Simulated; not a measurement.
# PLiS4Zn, LDA: a self-consistent calculation at fixed positions

Program: an electronic-structure code (development build), plane waves with its own PAW datasets. The cell is strained, with displaced atoms. It was generated, and needn't be a real material.

## Input

Lengths are in Å, energies in eV and positions fractional. Keys for the starting density, mixing and convergence are left out.

```yaml
crystal:
  lattice:
    - [0.002439, 5.385572, -0.101846]
    - [5.737211, 0.002439, 0.030418]
    - [2.846198, 2.773115, -4.482885]
  atoms:
    - { symbol: P, position: [0.766339, 0.273078, 0.509989] }
    - { symbol: Li, position: [0.458729, 0.474434, 0.044358] }
    - { symbol: S, position: [0.401891, 0.929881, 0.736981] }
    - { symbol: S, position: [0.082762, 0.177261, 0.267895] }
    - { symbol: S, position: [0.916485, 0.311189, 0.751361] }
    - { symbol: S, position: [0.605036, 0.521901, 0.358927] }
    - { symbol: Zn, position: [0.97767, 0.009915, 0.027116] }
kpoints:
  mp_grid: { grid: [4, 4, 4], shift: [0.5, 0.0, 0.0] }
magnetization:
  spin_polarized: false
scf:
  occupations: { method: fermi_dirac }
  lower_state_search: "off"
hamiltonian:
  pseudopotentials: { kind: paw }
  xc: lda
basis:
  ecutwfc: 420
```

## Result

- Free energy: -7653.7282 eV per cell, -1093.3897 eV per atom (its zero depends on the PAW datasets)
- Energy extrapolated to zero smearing: -7653.7282 eV per cell
- Valence electrons: 44
- k-points at the start of the run: 32
- Spin: not polarised

Electrons near each atom are the smooth valence density's integral over a sphere (radii in Å: P 1.39, Li 1.40, S 1.32, Zn 1.40). The spheres may overlap, only waves up to 11 Å⁻¹ are summed, and the values aren't ionic charges.

| Atom | Electrons |
|---|---|
| P 1 | 6.24 |
| Li 2 | 3.14 |
| S 3 | 5.43 |
| S 4 | 5.70 |
| S 5 | 5.79 |
| S 6 | 5.79 |
| Zn 7 | 11.90 |

Long-wave Fourier components of the smooth valence density, as the integral over the cell of the density times exp(-iG·r), in electrons:

| h k l | d, Å | Re | Im |
|---|---|---|---|
| 0 1 0 | 4.844 | 7.35 | -9.72 |
| 0 1 1 | 4.797 | 9.08 | 4.67 |
| 1 0 1 | 4.681 | 9.55 | -5.40 |
| 1 0 0 | 4.531 | 8.51 | 3.94 |
| 0 0 1 | 4.445 | 5.53 | -1.11 |
| 1 1 1 | 3.928 | 8.81 | -0.50 |
| 1 -1 0 | 3.923 | 8.48 | 3.84 |
| 1 -1 1 | 2.992 | 9.54 | -7.74 |
| 1 1 2 | 2.972 | 14.3 | 6.69 |
| 1 1 0 | 2.915 | 12.1 | -8.00 |
| 1 -1 -1 | 2.893 | 10.1 | 12.6 |
| 0 2 1 | 2.869 | 3.76 | -2.84 |
| 2 0 1 | 2.692 | 2.95 | 2.76 |
| 0 1 -1 | 2.644 | 7.98 | -0.59 |

This state isn't known to be the ground state.
